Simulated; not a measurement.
# Yb4Si8, PBE: a self-consistent calculation at fixed positions

Program: an electronic-structure code (development build), plane waves with its own PAW datasets. The cell is strained, with displaced atoms. It was generated, and needn't be a real material.

## Input

Lengths are in Å, energies in eV and positions fractional. Keys for the starting density, mixing and convergence are left out.

```yaml
crystal:
  lattice:
    - [5.80707, 3.300297, -0.018349]
    - [-3.847314, 6.558911, 0.046385]
    - [-0.022593, 0.016086, 4.169886]
  atoms:
    - { symbol: Yb, position: [0.967938, 0.012577, 0.033892] }
    - { symbol: Yb, position: [0.997471, 0.516006, 0.091978] }
    - { symbol: Yb, position: [0.52975, 0.777273, 0.946575] }
    - { symbol: Yb, position: [0.509151, 0.249098, 0.028623] }
    - { symbol: Si, position: [0.155856, 0.276106, 0.462594] }
    - { symbol: Si, position: [0.172368, 0.721942, 0.516764] }
    - { symbol: Si, position: [0.670842, 0.976703, 0.541255] }
    - { symbol: Si, position: [0.698795, 0.52251, 0.54377] }
    - { symbol: Si, position: [0.332664, 0.509238, 0.505727] }
    - { symbol: Si, position: [0.375302, 0.98047, 0.532413] }
    - { symbol: Si, position: [0.830397, 0.25732, 0.536496] }
    - { symbol: Si, position: [0.85378, 0.705698, 0.472917] }
kpoints:
  mp_grid: { grid: [3, 3, 4], shift: [0.0, 0.0, 0.5] }
magnetization:
  spin_polarized: false
scf:
  occupations: { method: fermi_dirac }
  lower_state_search: "off"
hamiltonian:
  pseudopotentials: { kind: paw }
  xc: pbe
basis:
  ecutwfc: 420
```

## Result

- Free energy: -60262.9594 eV per cell, -5021.9133 eV per atom (its zero depends on the PAW datasets)
- Energy extrapolated to zero smearing: -60262.8272 eV per cell
- Valence electrons: 128
- k-points at the start of the run: 18
- Spin: not polarised

Electrons near each atom are the smooth valence density's integral over a sphere (radii in Å: Yb 1.40, Si 1.40). The spheres may overlap, only waves up to 11 Å⁻¹ are summed, and the values aren't ionic charges.

| Atom | Electrons |
|---|---|
| Yb 1 | 22.13 |
| Yb 2 | 22.48 |
| Yb 3 | 22.37 |
| Yb 4 | 22.11 |
| Si 5 | 3.80 |
| Si 6 | 4.13 |
| Si 7 | 4.12 |
| Si 8 | 4.33 |
| Si 9 | 4.07 |
| Si 10 | 3.88 |
| Si 11 | 3.86 |
| Si 12 | 4.56 |

Long-wave Fourier components of the smooth valence density, as its integral over the cell times exp(-iG·r), in electrons:

| h k l | d, Å | Re | Im |
|---|---|---|---|
| 0 1 0 | 7.603 | 1.75 | 1.61 |
| 1 0 0 | 6.679 | 0.35 | 10.8 |
| 1 -1 0 | 5.052 | -3.76 | 4.30 |
| 1 1 0 | 4.984 | -8.19 | 5.26 |
| 0 0 1 | 4.170 | 55.6 | -10.3 |
| 0 2 0 | 3.801 | 0.82 | -1.29 |
| 0 1 1 | 3.675 | -1.74 | 5.86 |
| 0 1 -1 | 3.637 | 15.5 | -9.26 |
| 1 0 -1 | 3.546 | -1.47 | 24.7 |
| 1 0 1 | 3.528 | -3.09 | -9.42 |
| 2 0 0 | 3.339 | 61.8 | -0.24 |
| 1 -2 0 | 3.323 | 61.5 | 12.5 |
| 1 2 0 | 3.285 | 61.5 | -12.3 |
| 1 -1 -1 | 3.235 | 11.0 | -3.34 |

This state isn't known to be the ground state.
